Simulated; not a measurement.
# Ta2S4Sn2, PBE: a self-consistent calculation at fixed positions

Program: an electronic-structure code (development build), plane waves with its own PAW datasets. The cell is strained, with displaced atoms. It was generated, and needn't be a real material.

## Input

Lengths are in Å, energies in eV and positions fractional. Keys for the starting density, mixing and convergence are left out.

```yaml
crystal:
  lattice:
    - [1.536229, 2.833681, -0.047295]
    - [-1.650302, 2.899542, 0.010115]
    - [-0.302785, -0.113214, 17.547477]
  atoms:
    - { symbol: Ta, position: [0.2878, 0.380575, 0.239158] }
    - { symbol: Ta, position: [0.722894, 0.655096, 0.744414] }
    - { symbol: S, position: [0.960083, 0.014628, 0.156904] }
    - { symbol: S, position: [0.976459, 0.015658, 0.662763] }
    - { symbol: S, position: [0.005059, 0.966193, 0.325232] }
    - { symbol: S, position: [0.004284, 0.959367, 0.833181] }
    - { symbol: Sn, position: [0.034745, 0.017982, 0.994676] }
    - { symbol: Sn, position: [0.027889, 0.956194, 0.499474] }
kpoints:
  mp_grid: { grid: [7, 6, 1], shift: [0.0, 0.0, 0.5] }
magnetization:
  spin_polarized: false
scf:
  occupations: { method: gaussian, width: 0.0609 }
  lower_state_search: "off"
hamiltonian:
  pseudopotentials: { kind: paw }
  xc: pbe
basis:
  ecutwfc: 420
```

## Result

- Free energy: -35526.5246 eV per cell, -4440.8156 eV per atom (its zero depends on the PAW datasets)
- Energy extrapolated to zero smearing: -35526.5212 eV per cell
- Valence electrons: 78
- k-points at the start of the run: 22
- Spin: not polarised

Electrons near each atom are the smooth valence density's integral over a sphere (radii in Å: Ta 1.40, S 1.32, Sn 1.40). The spheres may overlap, only waves up to 11 Å⁻¹ are summed, and the values aren't ionic charges.

| Atom | Electrons |
|---|---|
| Ta 1 | 11.74 |
| Ta 2 | 11.70 |
| S 3 | 5.73 |
| S 4 | 5.73 |
| S 5 | 5.64 |
| S 6 | 5.61 |
| Sn 7 | 12.11 |
| Sn 8 | 12.09 |

Long-wave Fourier components of the smooth valence density, as the integral over the cell of the density times exp(-iG·r), in electrons:

| h k l | d, Å | Re | Im |
|---|---|---|---|
| 0 0 1 | 17.538 | 0.85 | 0.41 |
| 0 0 2 | 8.769 | -8.35 | -2.21 |
| 0 0 3 | 5.846 | -1.08 | 1.09 |
| 0 0 4 | 4.385 | 30.3 | 4.12 |
| 0 0 5 | 3.508 | -0.12 | 1.39 |
| 0 0 6 | 2.923 | 13.6 | -0.07 |
| 1 1 0 | 2.865 | 17.1 | 0.90 |
| 1 1 -1 | 2.833 | -10.1 | -1.31 |
| 0 1 0 | 2.832 | 16.4 | 2.79 |
| 1 1 1 | 2.821 | 9.51 | -3.71 |
| 0 1 1 | 2.807 | -8.97 | -2.09 |
| 0 1 -1 | 2.785 | 9.29 | -4.50 |
| 1 0 0 | 2.735 | 20.9 | -2.07 |
| 1 1 -2 | 2.734 | 17.0 | -4.25 |

This state isn't known to be the ground state.
